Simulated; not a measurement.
# Fe2C2O6, PBE: a self-consistent calculation at fixed positions

Program: an electronic-structure code (development build), plane waves with its own PAW datasets. The cell is a known structure type with other elements put in, at an estimated volume. It was generated, and needn't be a real material.

## Input

Lengths are in Å, energies in eV and positions fractional. Keys for the starting density, mixing and convergence are left out.

```yaml
crystal:
  lattice:
    - [4.434276, 0.0, 0.0]
    - [-2.217138, 3.840196, 0.0]
    - [0.0, -2.560127, 4.78874]
  atoms:
    - { symbol: Fe, position: [0.0, 0.0, 0.0], spin: 4.0 }
    - { symbol: Fe, position: [0.5, 0.0, 0.5], spin: -4.0 }
    - { symbol: C, position: [0.25, 0.5, 0.75] }
    - { symbol: C, position: [0.75, 0.5, 0.25] }
    - { symbol: O, position: [0.5267, 0.5, 0.75] }
    - { symbol: O, position: [0.25, 0.7767, 0.75] }
    - { symbol: O, position: [0.9733, 0.2233, 0.75] }
    - { symbol: O, position: [0.4733, 0.5, 0.25] }
    - { symbol: O, position: [0.75, 0.2233, 0.25] }
    - { symbol: O, position: [0.0267, 0.7767, 0.25] }
kpoints:
  mp_grid: { grid: [5, 5, 4], shift: [0.0, 0.0, 0.0] }
magnetization:
  spin_polarized: true
scf:
  occupations: { method: fermi_dirac }
hamiltonian:
  pseudopotentials: { kind: paw }
  xc: pbe
basis:
  ecutwfc: 420
```

## Result

- Free energy: -12862.2849 eV per cell, -1286.2285 eV per atom (its zero depends on the PAW datasets)
- Energy extrapolated to zero smearing: -12862.1433 eV per cell
- Valence electrons: 76
- k-points at the start of the run: 51
- Spin: collinear
- Total spin moment of the cell: about 0.0 μB

Electrons near each atom are the smooth valence density's integral over a sphere (radii in Å: Fe 1.40, C 1.06, O 0.95). The spheres may overlap, only waves up to 11 Å⁻¹ are summed, and the values aren't ionic charges. The spin moments are the program's own, from other spheres that don't overlap.

| Atom | Electrons | Spin moment, μB |
|---|---|---|
| Fe 1 | 16.04 | 3.15 |
| Fe 2 | 16.04 | -3.15 |
| C 3 | 6.77 | 0.00 |
| C 4 | 6.77 | 0.00 |
| O 5 | 6.14 | 0.00 |
| O 6 | 6.14 | 0.00 |
| O 7 | 6.14 | 0.00 |
| O 8 | 6.14 | 0.00 |
| O 9 | 6.14 | 0.00 |
| O 10 | 6.14 | 0.00 |

Long-wave Fourier components of the smooth valence density, as its integral over the cell times exp(-iG·r), in electrons:

| h k l | d, Å | Re | Im |
|---|---|---|---|
| 0 1 0 | 3.387 | 13.2 | 0.00 |
| 1 0 -1 | 3.387 | 13.2 | 0.00 |
| 1 -1 1 | 3.387 | 13.2 | 0.00 |
| 0 1 -2 | 2.623 | 29.9 | 0.00 |
| 1 0 1 | 2.623 | 29.9 | 0.00 |
| 1 -1 -1 | 2.623 | 29.9 | 0.00 |
| 0 0 2 | 2.394 | -5.92 | 0.00 |
| 1 1 -1 | 2.217 | 12.3 | 0.00 |
| 1 -2 1 | 2.217 | 12.3 | 0.00 |
| 2 -1 0 | 2.217 | 12.3 | 0.00 |
| 1 1 0 | 2.012 | 14.2 | 0.00 |
| 1 1 -2 | 2.012 | -14.2 | 0.00 |
| 1 -2 0 | 2.012 | -14.2 | 0.00 |
| 1 -2 2 | 2.012 | 14.2 | 0.00 |

This state isn't known to be the ground state.
